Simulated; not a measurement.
# O3VCu, a composed functional: a self-consistent calculation at fixed positions

Program: an electronic-structure code (development build), plane waves with its own PAW datasets. The cell matches entry 1526340 of the Crystallography Open Database, at 1.047 times its volume per atom.

## Input

Lengths are in Å, energies in eV and positions fractional. Keys for the starting density, mixing and convergence are left out.

```yaml
crystal:
  lattice:
    - [5.04177165, 0.0, 0.0]
    - [2.41104454, 4.92809161, 0.0]
    - [-2.44366383, 1.16451459, 4.19410691]
  atoms:
    - { symbol: O, position: [0.3546, 0.2248, 0.9717] }
    - { symbol: V, position: [0.2087, 0.9368, 0.852], spin: 2.0 }
    - { symbol: O, position: [0.0112, 0.7636, 0.5628] }
    - { symbol: O, position: [0.2734, 0.7679, 0.2073] }
    - { symbol: Cu, position: [0.2214, 0.429, 0.3612], spin: 1.0 }
kpoints:
  mp_grid: { grid: [5, 4, 4], shift: [0, 0, 0] }
magnetization:
  spin_polarized: true
scf:
  occupations: { method: fermi_dirac, width: 0.0426 }
hamiltonian:
  pseudopotentials: { kind: paw }
  xc:
    exchange: pbe
    correlation: pbe
    exx: { coeff: 0.157, omega: 0.23 }
basis:
  ecutwfc: 420
```

## Result

- Free energy: -11232.3432 eV per cell, -2246.4686 eV per atom (its zero depends on the PAW datasets)
- Energy extrapolated to zero smearing: -11232.3422 eV per cell
- Valence electrons: 50
- k-points at the start of the run: 42
- Spin: collinear
- Total spin moment of the cell: about 0.0 μB

Electrons near each atom are the smooth valence density's integral over a sphere (radii in Å: O 0.95, V 1.40, Cu 1.40). The spheres may overlap, only waves up to 11 Å⁻¹ are summed, and the values aren't ionic charges. The spin moments are the program's own, from other spheres that don't overlap.

| Atom | Electrons | Spin moment, μB |
|---|---|---|
| O 1 | 5.42 | -0.38 |
| V 2 | 12.58 | 0.93 |
| O 3 | 5.51 | -0.35 |
| O 4 | 5.52 | -0.33 |
| Cu 5 | 17.81 | -0.39 |

Long-wave Fourier components of the smooth valence density, as the integral over the cell of the density times exp(-iG·r), in electrons:

| h k l | d, Å | Re | Im |
|---|---|---|---|
| 0 1 0 | 4.748 | -3.62 | 2.33 |
| 0 0 1 | 4.194 | -2.72 | -6.68 |
| 1 0 -1 | 4.154 | 0.17 | -2.67 |
| 1 1 0 | 4.153 | -2.22 | 11.8 |
| 1 0 0 | 3.805 | 6.43 | -33.9 |
| 1 1 -1 | 3.683 | -6.43 | -21.3 |
| 0 1 1 | 3.668 | 10.4 | 15.4 |
| 0 1 -1 | 2.794 | 16.8 | -16.4 |
| 1 -1 -1 | 2.764 | -20.1 | -13.2 |
| 1 2 0 | 2.716 | 17.6 | -1.52 |
| 1 1 1 | 2.533 | 14.8 | -6.85 |
| 2 1 -1 | 2.519 | -13.2 | -4.35 |
| 1 0 -2 | 2.496 | -18.4 | 3.57 |
| 1 -1 0 | 2.434 | 1.37 | -0.61 |

This state isn't known to be the ground state. A hybrid can settle in a wrong state on a partly filled d or f shell, so these values are doubtful.
